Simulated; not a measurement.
# BiCsF6, r2SCAN with spin-orbit coupling: a self-consistent calculation at fixed positions

Program: an electronic-structure code (development build), plane waves with its own PAW datasets. The cell is a known structure type with other elements put in, then strained and with its atoms displaced. It was generated, and needn't be a real material.

## Input

Lengths are in Å, energies in eV and positions fractional. Keys for the starting density, mixing and convergence are left out.

```yaml
crystal:
  lattice:
    - [3.809559, 2.193704, 2.68324]
    - [-3.921195, 2.342973, 2.720565]
    - [0.073453, -4.476763, 2.651171]
  atoms:
    - { symbol: Bi, position: [0.971976, 0.974835, 0.962008] }
    - { symbol: Cs, position: [0.46274, 0.533411, 0.52096] }
    - { symbol: F, position: [0.731705, 0.795255, 0.112294] }
    - { symbol: F, position: [0.130437, 0.728154, 0.81304] }
    - { symbol: F, position: [0.830715, 0.127367, 0.73059] }
    - { symbol: F, position: [0.311847, 0.184013, 0.869594] }
    - { symbol: F, position: [0.917097, 0.315651, 0.241603] }
    - { symbol: F, position: [0.242658, 0.923934, 0.28387] }
kpoints:
  mp_grid: { grid: [4, 4, 4], shift: [0.5, 0.0, 0.0] }
magnetization:
  noncollinear: true
  spin_orbit: true
scf:
  occupations: { method: fermi_dirac, width: 0.0398 }
hamiltonian:
  pseudopotentials: { kind: paw_fr }
  xc: r2scan
basis:
  ecutwfc: 500
```

## Result

- Free energy: -22905.3365 eV per cell, -2863.1671 eV per atom (its zero depends on the PAW datasets)
- Energy extrapolated to zero smearing: -22905.3365 eV per cell
- Valence electrons: 66
- k-points at the start of the run: 32
- Spin: spinor wavefunctions, with every site's spin moment under 0.01 μB

Electrons near each atom are the smooth valence density's integral over a sphere (radii in Å: Bi 1.40, Cs 1.40, F 0.96). The spheres may overlap, only waves up to 11 Å⁻¹ are summed, and the values aren't ionic charges.

| Atom | Electrons |
|---|---|
| Bi 1 | 14.63 |
| Cs 2 | 6.71 |
| F 3 | 6.85 |
| F 4 | 6.93 |
| F 5 | 6.96 |
| F 6 | 6.71 |
| F 7 | 6.67 |
| F 8 | 6.70 |

Long-wave Fourier components of the smooth valence density, as the integral over the cell of the density times exp(-iG·r), in electrons:

| h k l | d, Å | Re | Im |
|---|---|---|---|
| 0 1 0 | 5.244 | 16.6 | 1.94 |
| 0 0 1 | 5.132 | 15.1 | 3.34 |
| 1 0 0 | 5.101 | 15.6 | -1.49 |
| 0 1 -1 | 3.951 | 11.3 | 0.19 |
| 1 -1 0 | 3.863 | 9.17 | 0.39 |
| 1 0 -1 | 3.821 | 8.92 | 0.93 |
| 1 1 0 | 3.480 | 13.5 | -1.19 |
| 1 0 1 | 3.444 | 15.0 | 3.60 |
| 0 1 1 | 3.438 | 16.1 | 5.73 |
| 1 1 -1 | 3.126 | 11.9 | -1.54 |
| 1 -1 1 | 3.122 | 10.3 | -0.16 |
| 1 -1 -1 | 3.052 | 9.88 | -5.70 |
| 1 1 1 | 2.685 | -17.5 | 11.0 |
| 0 2 0 | 2.622 | -4.88 | 1.60 |

This state isn't known to be the ground state.
